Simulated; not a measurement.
# CoS4Mo2, r2SCAN: a self-consistent calculation at fixed positions

Program: an electronic-structure code (development build), plane waves with its own PAW datasets. The cell is strained, with displaced atoms. It was generated, and needn't be a real material.

## Input

Lengths are in Å, energies in eV and positions fractional. Keys for the starting density, mixing and convergence are left out.

```yaml
crystal:
  lattice:
    - [-0.003343, 3.331964, -0.010849]
    - [3.630573, -1.686842, 5.128096]
    - [2.846929, 0.014183, -5.156213]
  atoms:
    - { symbol: Co, position: [0.02527, 0.975558, 0.967478] }
    - { symbol: S, position: [0.345061, 0.697637, 0.99686] }
    - { symbol: S, position: [0.66323, 0.275447, 0.996457] }
    - { symbol: S, position: [0.129721, 0.237818, 0.436192] }
    - { symbol: S, position: [0.907186, 0.797276, 0.582175] }
    - { symbol: Mo, position: [0.256722, 0.537038, 0.323594] }
    - { symbol: Mo, position: [0.728288, 0.500803, 0.70036] }
kpoints:
  mp_grid: { grid: [6, 3, 4], shift: [0.5, 0.0, 0.0] }
magnetization:
  spin_polarized: false
scf:
  occupations: { method: fermi_dirac, width: 0.0288 }
  lower_state_search: "off"
hamiltonian:
  pseudopotentials: { kind: paw }
  xc: r2scan
basis:
  ecutwfc: 500
```

## Result

- Free energy: -18693.6430 eV per cell, -2670.5204 eV per atom (its zero depends on the PAW datasets)
- Energy extrapolated to zero smearing: -18693.6364 eV per cell
- Valence electrons: 69
- k-points at the start of the run: 36
- Spin: not polarised

Electrons near each atom are the smooth valence density's integral over a sphere (radii in Å: Co 1.39, S 1.32, Mo 1.40). The spheres may overlap, only waves up to 11 Å⁻¹ are summed, and the values aren't ionic charges.

| Atom | Electrons |
|---|---|
| Co 1 | 16.94 |
| S 2 | 5.69 |
| S 3 | 5.47 |
| S 4 | 5.71 |
| S 5 | 5.94 |
| Mo 6 | 12.99 |
| Mo 7 | 13.15 |

Long-wave Fourier components of the smooth valence density, as its integral over the cell times exp(-iG·r), in electrons:

| h k l | d, Å | Re | Im |
|---|---|---|---|
| 0 1 0 | 5.653 | -8.10 | 4.70 |
| 0 0 1 | 5.304 | 7.30 | 4.43 |
| 0 1 -1 | 5.141 | 21.4 | -1.32 |
| 0 1 1 | 3.230 | 15.2 | 3.49 |
| 1 -1 0 | 3.200 | 12.5 | -3.67 |
| 1 0 0 | 3.192 | 12.6 | -2.53 |
| 0 2 -1 | 3.120 | 10.7 | 0.15 |
| 0 1 -2 | 2.943 | 19.2 | -2.87 |
| 1 -1 1 | 2.906 | 20.8 | 0.39 |
| 1 0 -1 | 2.893 | 21.1 | -2.43 |
| 0 2 0 | 2.826 | 17.0 | 0.68 |
| 0 0 2 | 2.652 | 7.99 | 6.10 |
| 1 -1 -1 | 2.600 | -8.01 | -8.58 |
| 1 0 1 | 2.599 | -5.81 | 1.54 |

This state isn't known to be the ground state.
